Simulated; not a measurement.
# Co4As4, PBE: a self-consistent calculation at fixed positions

Program: an electronic-structure code (development build), plane waves with its own PAW datasets. The cell is strained, with displaced atoms. It was generated, and needn't be a real material.

## Input

Lengths are in Å, energies in eV and positions fractional. Keys for the starting density, mixing and convergence are left out.

```yaml
crystal:
  lattice:
    - [5.925924, 0.001345, -0.003671]
    - [0.001212, 5.350172, 0.005263]
    - [-0.002163, 0.003439, 3.493338]
  atoms:
    - { symbol: Co, position: [0.252829, 0.986164, 0.279766] }
    - { symbol: Co, position: [0.718561, 0.991239, 0.788686] }
    - { symbol: Co, position: [0.728649, 0.513443, 0.725705] }
    - { symbol: Co, position: [0.236633, 0.500124, 0.213172] }
    - { symbol: As, position: [0.58934, 0.265815, 0.285356] }
    - { symbol: As, position: [0.415762, 0.72926, 0.73849] }
    - { symbol: As, position: [0.101443, 0.27301, 0.781187] }
    - { symbol: As, position: [0.908913, 0.741086, 0.217197] }
kpoints:
  mp_grid: { grid: [3, 4, 5], shift: [0.5, 0.0, 0.5] }
magnetization:
  spin_polarized: false
scf:
  occupations: { method: fermi_dirac, width: 0.0951 }
  lower_state_search: "off"
hamiltonian:
  pseudopotentials: { kind: paw }
  xc: pbe
basis:
  ecutwfc: 420
```

## Result

- Free energy: -39929.9733 eV per cell, -4991.2467 eV per atom (its zero depends on the PAW datasets)
- Energy extrapolated to zero smearing: -39929.8752 eV per cell
- Valence electrons: 128
- k-points at the start of the run: 31
- Spin: not polarised

Electrons near each atom are the smooth valence density's integral over a sphere (radii in Å: Co 1.39, As 1.40). The spheres may overlap, only waves up to 11 Å⁻¹ are summed, and the values aren't ionic charges.

| Atom | Electrons |
|---|---|
| Co 1 | 16.94 |
| Co 2 | 17.01 |
| Co 3 | 17.36 |
| Co 4 | 17.42 |
| As 5 | 14.43 |
| As 6 | 14.58 |
| As 7 | 14.40 |
| As 8 | 14.34 |

Long-wave Fourier components of the smooth valence density, as the integral over the cell of the density times exp(-iG·r), in electrons:

| h k l | d, Å | Re | Im |
|---|---|---|---|
| 1 0 0 | 5.926 | -4.99 | -0.73 |
| 0 1 0 | 5.350 | -5.59 | 3.57 |
| 1 1 0 | 3.972 | -3.82 | 0.70 |
| 1 -1 0 | 3.970 | -0.06 | 0.67 |
| 0 0 1 | 3.493 | 2.97 | 0.31 |
| 1 0 -1 | 3.011 | 33.4 | 5.28 |
| 1 0 1 | 3.008 | -21.9 | -5.99 |
| 2 0 0 | 2.963 | -32.4 | -10.6 |
| 0 1 1 | 2.928 | -1.16 | -0.07 |
| 0 1 -1 | 2.922 | 0.41 | 2.81 |
| 0 2 0 | 2.675 | 11.0 | 2.42 |
| 1 -1 -1 | 2.626 | 34.1 | 7.25 |
| 1 1 1 | 2.624 | 23.0 | 5.60 |
| 1 1 -1 | 2.622 | -33.4 | 11.7 |

This state isn't known to be the ground state. Spin polarisation was switched off, and a magnetic state may lie much lower.
